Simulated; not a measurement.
# Pr3Sn, a composed functional: a self-consistent calculation at fixed positions

Program: an electronic-structure code (development build), plane waves with its own PAW datasets. The cell is a known structure type with other elements put in, at an estimated volume. It was generated, and needn't be a real material.

## Input

Lengths are in Å, energies in eV and positions fractional. Keys for the starting density, mixing and convergence are left out.

```yaml
crystal:
  lattice:
    - [4.842808, 0.0, 0.0]
    - [0.0, 4.842808, 0.0]
    - [0.0, 0.0, 4.842808]
  atoms:
    - { symbol: Pr, position: [0.0, 0.5, 0.5] }
    - { symbol: Pr, position: [0.5, 0.0, 0.5] }
    - { symbol: Pr, position: [0.5, 0.5, 0.0] }
    - { symbol: Sn, position: [0.0, 0.0, 0.0] }
kpoints:
  mp_grid: { grid: [4, 4, 4], shift: [0.5, 0.5, 0.5] }
magnetization:
  spin_polarized: false
scf:
  occupations: { method: gaussian, width: 0.0177 }
  lower_state_search: "off"
hamiltonian:
  pseudopotentials: { kind: paw }
  xc:
    exchange: { pbe: { weight: 1.0, kappa: 0.782, mu: 0.1257 } }
    correlation: pbesol
basis:
  ecutwfc: 420
```

## Result

- Free energy: -26483.4703 eV per cell, -6620.8676 eV per atom (its zero depends on the PAW datasets)
- Energy extrapolated to zero smearing: -26483.4680 eV per cell
- Valence electrons: 53
- k-points at the start of the run: 4
- Spin: not polarised

Electrons near each atom are the smooth valence density's integral over a sphere (radii in Å: Pr 1.40, Sn 1.40). The spheres may overlap, only waves up to 11 Å⁻¹ are summed, and the values aren't ionic charges.

| Atom | Electrons |
|---|---|
| Pr 1 | 10.53 |
| Pr 2 | 10.53 |
| Pr 3 | 10.53 |
| Sn 4 | 12.31 |

Long-wave Fourier components of the smooth valence density, as its integral over the cell times exp(-iG·r), in electrons:

| h k l | d, Å | Re | Im |
|---|---|---|---|
| 0 0 1 | 4.843 | 2.02 | 0.00 |
| 0 1 0 | 4.843 | 2.02 | 0.00 |
| 1 0 0 | 4.843 | 2.02 | 0.00 |
| 0 1 1 | 3.424 | 2.53 | 0.00 |
| 0 1 -1 | 3.424 | 2.53 | 0.00 |
| 1 0 1 | 3.424 | 2.53 | 0.00 |
| 1 0 -1 | 3.424 | 2.53 | 0.00 |
| 1 1 0 | 3.424 | 2.53 | 0.00 |
| 1 -1 0 | 3.424 | 2.53 | 0.00 |
| 1 1 1 | 2.796 | 22.6 | 0.00 |
| 1 1 -1 | 2.796 | 22.6 | 0.00 |
| 1 -1 1 | 2.796 | 22.6 | 0.00 |
| 1 -1 -1 | 2.796 | 22.6 | 0.00 |
| 0 0 2 | 2.421 | 18.1 | 0.00 |

This state isn't known to be the ground state.
